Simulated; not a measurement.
# Se12In8Ga, PBE: a self-consistent calculation at fixed positions

Program: an electronic-structure code (development build), plane waves with its own PAW datasets. The cell is a crystal's, with a point defect. It was generated, and needn't be a real material.

## Input

Lengths are in Å, energies in eV and positions fractional. Keys for the starting density, mixing and convergence are left out.

```yaml
crystal:
  lattice:
    - [6.138167, 3.807259, 0.04145]
    - [-3.886875, 7.259038, 0.035799]
    - [-1.966244, 1.246698, 9.862726]
  atoms:
    - { symbol: Se, position: [0.198728, 0.703138, 0.195329] }
    - { symbol: Se, position: [0.171324, 0.200015, 0.215535] }
    - { symbol: Se, position: [0.683062, 0.947941, 0.211016] }
    - { symbol: Se, position: [0.690874, 0.458877, 0.214804] }
    - { symbol: Se, position: [0.282682, 0.594914, 0.782611] }
    - { symbol: Se, position: [0.288225, 0.089863, 0.796139] }
    - { symbol: Se, position: [0.814076, 0.810892, 0.806187] }
    - { symbol: Se, position: [0.795674, 0.300676, 0.806395] }
    - { symbol: In, position: [0.114703, 0.363194, 0.641952] }
    - { symbol: In, position: [0.099717, 0.859465, 0.656184] }
    - { symbol: In, position: [0.612037, 0.012655, 0.691909] }
    - { symbol: In, position: [0.608805, 0.59956, 0.691194] }
    - { symbol: In, position: [0.35549, 0.412826, 0.325941] }
    - { symbol: In, position: [0.426187, 0.92286, 0.366955] }
    - { symbol: In, position: [0.875932, 0.176228, 0.335213] }
    - { symbol: In, position: [0.907155, 0.625244, 0.34486] }
    - { symbol: Se, position: [0.990277, 0.028497, 0.975478] }
    - { symbol: Se, position: [0.004345, 0.496998, 0.010292] }
    - { symbol: Se, position: [0.481143, 0.745764, 0.014052] }
    - { symbol: Se, position: [0.503328, 0.220835, 0.999384] }
    - { symbol: Ga, position: [0.305093, 0.116567, 0.541261] }
kpoints:
  mp_grid: { grid: [3, 3, 2], shift: [0.0, 0.5, 0.0] }
magnetization:
  spin_polarized: false
scf:
  occupations: { method: fermi_dirac, width: 0.0147 }
  lower_state_search: "off"
hamiltonian:
  pseudopotentials: { kind: paw }
  xc: pbe
basis:
  ecutwfc: 420
```

## Result

- Free energy: -114190.9303 eV per cell, -5437.6633 eV per atom (its zero depends on the PAW datasets)
- Energy extrapolated to zero smearing: -114190.9236 eV per cell
- Valence electrons: 309
- k-points at the start of the run: 10
- Spin: not polarised

Electrons near each atom are the smooth valence density's integral over a sphere (radii in Å: Se 1.40, In 1.40, Ga 1.40). The spheres may overlap, only waves up to 11 Å⁻¹ are summed, and the values aren't ionic charges.

| Atom | Electrons |
|---|---|
| Se 1 | 14.85 |
| Se 2 | 14.94 |
| Se 3 | 14.85 |
| Se 4 | 14.95 |
| Se 5 | 14.98 |
| Se 6 | 14.96 |
| Se 7 | 15.23 |
| Se 8 | 14.79 |
| In 9 | 11.38 |
| In 10 | 11.47 |
| In 11 | 11.72 |
| In 12 | 11.41 |
| In 13 | 11.43 |
| In 14 | 11.40 |
| In 15 | 11.43 |
| In 16 | 11.38 |
| Se 17 | 14.68 |
| Se 18 | 14.66 |
| Se 19 | 14.67 |
| Se 20 | 14.63 |
| Ga 21 | 12.08 |

Long-wave Fourier components of the smooth valence density, as its integral over the cell times exp(-iG·r), in electrons:

| h k l | d, Å | Re | Im |
|---|---|---|---|
| 0 0 1 | 9.860 | 32.9 | 4.36 |
| 0 1 0 | 8.031 | 11.6 | -6.44 |
| 1 0 0 | 7.165 | 0.44 | -12.5 |
| 0 1 1 | 6.994 | -11.3 | 16.6 |
| 1 0 -1 | 6.125 | -0.71 | 12.8 |
| 0 1 -1 | 5.667 | -0.75 | -6.76 |
| 1 1 0 | 5.588 | -18.8 | -9.03 |
| 1 0 1 | 5.515 | 5.44 | 15.0 |
| 1 -1 0 | 5.134 | -4.36 | 3.96 |
| 1 -1 -1 | 5.015 | -10.9 | 1.06 |
| 1 1 1 | 4.995 | 14.9 | 7.10 |
| 0 0 2 | 4.930 | -65.2 | 2.39 |
| 1 1 -1 | 4.738 | 18.1 | 4.65 |
| 0 1 2 | 4.665 | 18.3 | -6.58 |

This state isn't known to be the ground state.
